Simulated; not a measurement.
# PtO2Mo2, PBEsol: a self-consistent calculation at fixed positions

Program: an electronic-structure code (development build), plane waves with its own PAW datasets. The cell is a known structure type with other elements put in, at an estimated volume. It was generated, and needn't be a real material.

## Input

Lengths are in Å, energies in eV and positions fractional. Keys for the starting density, mixing and convergence are left out.

```yaml
crystal:
  lattice:
    - [0.0, 3.11454, 0.0]
    - [3.11454, 0.0, 0.0]
    - [1.55727, 1.55727, -5.55135]
  atoms:
    - { symbol: Pt, position: [0.0, 0.0, 0.0] }
    - { symbol: O, position: [0.1399, 0.1399, 0.7202] }
    - { symbol: O, position: [0.8601, 0.8601, 0.2798] }
    - { symbol: Mo, position: [0.3302, 0.3302, 0.3396] }
    - { symbol: Mo, position: [0.6698, 0.6698, 0.6604] }
kpoints:
  mp_grid: { grid: [6, 6, 3], shift: [0.0, 0.0, 0.5] }
magnetization:
  spin_polarized: false
scf:
  occupations: { method: fermi_dirac, width: 0.0227 }
  lower_state_search: "off"
hamiltonian:
  pseudopotentials: { kind: paw }
  xc: pbesol
basis:
  ecutwfc: 420
```

## Result

- Free energy: -23286.9419 eV per cell, -4657.3884 eV per atom (its zero depends on the PAW datasets)
- Energy extrapolated to zero smearing: -23286.9379 eV per cell
- Valence electrons: 58
- k-points at the start of the run: 34
- Spin: not polarised

Electrons near each atom are the smooth valence density's integral over a sphere (radii in Å: Pt 1.40, O 0.95, Mo 1.40). The spheres may overlap, only waves up to 11 Å⁻¹ are summed, and the values aren't ionic charges.

| Atom | Electrons |
|---|---|
| Pt 1 | 19.85 |
| O 2 | 6.35 |
| O 3 | 6.35 |
| Mo 4 | 13.00 |
| Mo 5 | 13.00 |

Long-wave Fourier components of the smooth valence density, as its integral over the cell times exp(-iG·r), in electrons:

| h k l | d, Å | Re | Im |
|---|---|---|---|
| 0 0 1 | 5.551 | 0.98 | 0.00 |
| 0 1 0 | 2.999 | 8.81 | 0.00 |
| 0 1 1 | 2.999 | 8.81 | 0.00 |
| 1 0 0 | 2.999 | 8.81 | 0.00 |
| 1 0 1 | 2.999 | 8.81 | 0.00 |
| 0 0 2 | 2.776 | -3.39 | 0.00 |
| 0 1 2 | 2.383 | 13.7 | 0.00 |
| 0 1 -1 | 2.383 | 13.7 | 0.00 |
| 1 0 2 | 2.383 | 13.7 | 0.00 |
| 1 0 -1 | 2.383 | 13.7 | 0.00 |
| 1 1 1 | 2.202 | 24.5 | 0.00 |
| 1 -1 0 | 2.202 | 24.5 | 0.00 |
| 1 1 0 | 2.047 | 0.63 | 0.00 |
| 1 1 2 | 2.047 | 0.62 | 0.00 |

This state isn't known to be the ground state.
